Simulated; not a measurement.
# K2InAgCl6, PBE with spin-orbit coupling: a self-consistent calculation at fixed positions

Program: an electronic-structure code (development build), plane waves with its own PAW datasets. The cell is a known structure type with other elements put in, then strained and with its atoms displaced. It was generated, and needn't be a real material.

## Input

Lengths are in Å, energies in eV and positions fractional. Keys for the starting density, mixing and convergence are left out.

```yaml
crystal:
  lattice:
    - [-0.158659, 5.144707, 5.226599]
    - [5.011041, -0.018199, 5.086139]
    - [5.019336, 5.012542, -0.026494]
  atoms:
    - { symbol: K, position: [0.237395, 0.250413, 0.235282] }
    - { symbol: K, position: [0.739049, 0.71303, 0.798415] }
    - { symbol: In, position: [0.956599, 0.021514, 0.000238] }
    - { symbol: Ag, position: [0.490152, 0.49546, 0.507193] }
    - { symbol: Cl, position: [0.764071, 0.263847, 0.240756] }
    - { symbol: Cl, position: [0.22326, 0.775683, 0.235087] }
    - { symbol: Cl, position: [0.198387, 0.796592, 0.758721] }
    - { symbol: Cl, position: [0.755871, 0.213004, 0.798372] }
    - { symbol: Cl, position: [0.214434, 0.25571, 0.761846] }
    - { symbol: Cl, position: [0.772233, 0.780401, 0.217061] }
kpoints:
  mp_grid: { grid: [3, 3, 3], shift: [0.5, 0.0, 0.5] }
magnetization:
  noncollinear: true
  spin_orbit: true
scf:
  occupations: { method: gaussian, width: 0.1254 }
hamiltonian:
  pseudopotentials: { kind: paw_fr }
  xc: pbe
basis:
  ecutwfc: 420
```

## Result

- Free energy: -22756.0721 eV per cell, -2275.6072 eV per atom (its zero depends on the PAW datasets)
- Energy extrapolated to zero smearing: -22756.0721 eV per cell
- Valence electrons: 92
- k-points at the start of the run: 14
- Spin: spinor wavefunctions, with every site's spin moment under 0.01 μB

Electrons near each atom are the smooth valence density's integral over a sphere (radii in Å: K 1.40, In 1.40, Ag 1.40, Cl 1.28). The spheres may overlap, only waves up to 11 Å⁻¹ are summed, and the values aren't ionic charges.

| Atom | Electrons |
|---|---|
| K 1 | 7.77 |
| K 2 | 7.78 |
| In 3 | 12.10 |
| Ag 4 | 17.86 |
| Cl 5 | 6.28 |
| Cl 6 | 6.24 |
| Cl 7 | 6.29 |
| Cl 8 | 6.51 |
| Cl 9 | 6.25 |
| Cl 10 | 6.37 |

Long-wave Fourier components of the smooth valence density, as its integral over the cell times exp(-iG·r), in electrons:

| h k l | d, Å | Re | Im |
|---|---|---|---|
| 1 0 0 | 6.074 | -0.43 | 2.22 |
| 0 0 1 | 5.868 | 1.57 | 0.29 |
| 0 1 0 | 5.858 | -3.37 | -2.32 |
| 1 1 1 | 5.828 | -5.27 | 0.53 |
| 1 1 0 | 5.167 | 24.2 | 1.36 |
| 0 1 1 | 5.091 | 23.9 | -1.03 |
| 1 0 1 | 5.085 | 23.9 | 6.43 |
| 1 0 -1 | 3.686 | 25.5 | 6.67 |
| 2 1 1 | 3.664 | 24.9 | 6.39 |
| 1 -1 0 | 3.651 | 25.8 | 1.95 |
| 0 1 -1 | 3.586 | 25.4 | 1.06 |
| 1 2 1 | 3.570 | 25.5 | 6.89 |
| 1 1 2 | 3.547 | 25.2 | 2.93 |
| 2 1 0 | 3.163 | -5.62 | 1.69 |

This state isn't known to be the ground state.
